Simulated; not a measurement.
# Te4Au2I2, r2SCAN: a self-consistent calculation at fixed positions

Program: an electronic-structure code (development build), plane waves with its own PAW datasets. The cell matches entry 1510184 of the Crystallography Open Database, at 1.018 times its volume per atom.

## Input

Lengths are in Å, energies in eV and positions fractional. Keys for the starting density, mixing and convergence are left out.

```yaml
crystal:
  lattice:
    - [4.080789, 0.0, 0.0]
    - [0.0, 12.655878, 0.0]
    - [0.0, 0.0, 4.769975]
  atoms:
    - { symbol: Te, position: [0.5, 0.08158, 0.19745] }
    - { symbol: Te, position: [0.5, 0.41842, 0.19745] }
    - { symbol: Te, position: [0.5, 0.91842, 0.80255] }
    - { symbol: Te, position: [0.5, 0.58158, 0.80255] }
    - { symbol: Au, position: [0.0, 0.0, 0.5] }
    - { symbol: Au, position: [0.0, 0.5, 0.5] }
    - { symbol: I, position: [0.0, 0.25, 0.73103] }
    - { symbol: I, position: [0.0, 0.75, 0.26897] }
kpoints:
  mp_grid: { grid: [5, 2, 4], shift: [0.5, 0.5, 0.5] }
magnetization:
  spin_polarized: false
scf:
  occupations: { method: fermi_dirac }
  lower_state_search: "off"
hamiltonian:
  pseudopotentials: { kind: paw }
  xc: r2scan
basis:
  ecutwfc: 500
```

## Result

- Free energy: -69363.3382 eV per cell, -8670.4173 eV per atom (its zero depends on the PAW datasets)
- Energy extrapolated to zero smearing: -69363.3279 eV per cell
- Valence electrons: 136
- k-points at the start of the run: 6
- Spin: not polarised

Electrons near each atom are the smooth valence density's integral over a sphere (radii in Å: Te 1.40, Au 1.40, I 1.40). The spheres may overlap, only waves up to 11 Å⁻¹ are summed, and the values aren't ionic charges.

| Atom | Electrons |
|---|---|
| Te 1 | 14.02 |
| Te 2 | 14.02 |
| Te 3 | 14.02 |
| Te 4 | 14.02 |
| Au 5 | 17.92 |
| Au 6 | 17.92 |
| I 7 | 15.06 |
| I 8 | 15.06 |

Long-wave Fourier components of the smooth valence density, as its integral over the cell times exp(-iG·r), in electrons:

| h k l | d, Å | Re | Im |
|---|---|---|---|
| 0 2 0 | 6.328 | 32.4 | 0.00 |
| 0 0 1 | 4.770 | -17.9 | 0.00 |
| 0 1 1 | 4.463 | 3.74 | 0.00 |
| 0 1 -1 | 4.463 | -3.74 | 0.00 |
| 1 0 0 | 4.081 | 7.87 | 0.00 |
| 0 2 1 | 3.809 | -17.5 | 0.00 |
| 0 2 -1 | 3.809 | -17.5 | 0.00 |
| 1 2 0 | 3.429 | -18.0 | 0.00 |
| 1 -2 0 | 3.429 | -18.0 | 0.00 |
| 0 4 0 | 3.164 | 27.8 | 0.00 |
| 0 3 1 | 3.160 | -57.9 | 0.00 |
| 0 3 -1 | 3.160 | 57.9 | 0.00 |
| 1 0 1 | 3.101 | -39.1 | 0.00 |
| 1 0 -1 | 3.101 | -39.1 | 0.00 |

This state isn't known to be the ground state.
